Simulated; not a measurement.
# GeH4, PBEsol: a self-consistent calculation at fixed positions

Program: an electronic-structure code (development build), plane waves with its own PAW datasets. The system is an isolated atom, molecule or cluster in a periodic box.

## Input

Lengths are in Å, energies in eV and positions fractional. Keys for the starting density, mixing and convergence are left out.

```yaml
crystal:
  lattice:
    - [11.502359, 0.0, 0.0]
    - [0.0, 11.768831, 0.0]
    - [0.0, 0.0, 11.809454]
  atoms:
    - { symbol: Ge, position: [0.508258286, 0.513023657, 0.514275381] }
    - { symbol: H, position: [0.413191804, 0.596163751, 0.490245254] }
    - { symbol: H, position: [0.471749611, 0.403836249, 0.557836253] }
    - { symbol: H, position: [0.582879802, 0.497152871, 0.40244708] }
    - { symbol: H, position: [0.586808196, 0.560463562, 0.59755292] }
kpoints:
  mp_grid: { grid: [1, 1, 1], shift: [0.0, 0.0, 0.0] }
magnetization:
  spin_polarized: false
scf:
  occupations: { method: fermi_dirac }
  lower_state_search: "off"
hamiltonian:
  pseudopotentials: { kind: paw }
  xc: pbesol
basis:
  ecutwfc: 420
```

## Result

- Free energy: -4315.1788 eV per cell, -863.0358 eV per atom (its zero depends on the PAW datasets)
- Energy extrapolated to zero smearing: -4315.1788 eV per cell
- Valence electrons: 18
- k-points at the start of the run: 1
- Spin: not polarised

Electrons near each atom are the smooth valence density's integral over a sphere (radii in Å: Ge 1.40, H 0.66). The spheres may overlap, only waves up to 11 Å⁻¹ are summed, and the values aren't ionic charges.

| Atom | Electrons |
|---|---|
| Ge 1 | 13.76 |
| H 2 | 0.70 |
| H 3 | 0.73 |
| H 4 | 0.65 |
| H 5 | 0.73 |

Long-wave Fourier components of the smooth valence density, as its integral over the cell times exp(-iG·r), in electrons:

| h k l | d, Å | Re | Im |
|---|---|---|---|
| 0 0 1 | 11.809 | -17.0 | 1.49 |
| 0 1 0 | 11.769 | -17.0 | 1.46 |
| 1 0 0 | 11.502 | -17.0 | 1.04 |
| 0 1 1 | 8.336 | 16.0 | -2.74 |
| 0 1 -1 | 8.336 | 16.2 | -0.03 |
| 1 0 1 | 8.240 | 16.0 | -2.27 |
| 1 0 -1 | 8.240 | 16.1 | 0.61 |
| 1 1 0 | 8.226 | 16.0 | -2.38 |
| 1 -1 0 | 8.226 | 16.1 | 0.20 |
| 1 1 1 | 6.750 | -15.2 | 3.27 |
| 1 1 -1 | 6.750 | -15.4 | 0.98 |
| 1 -1 1 | 6.750 | -15.3 | 1.14 |
| 1 -1 -1 | 6.750 | -15.2 | -1.82 |
| 0 0 2 | 5.905 | 14.4 | -2.70 |

This state isn't known to be the ground state.
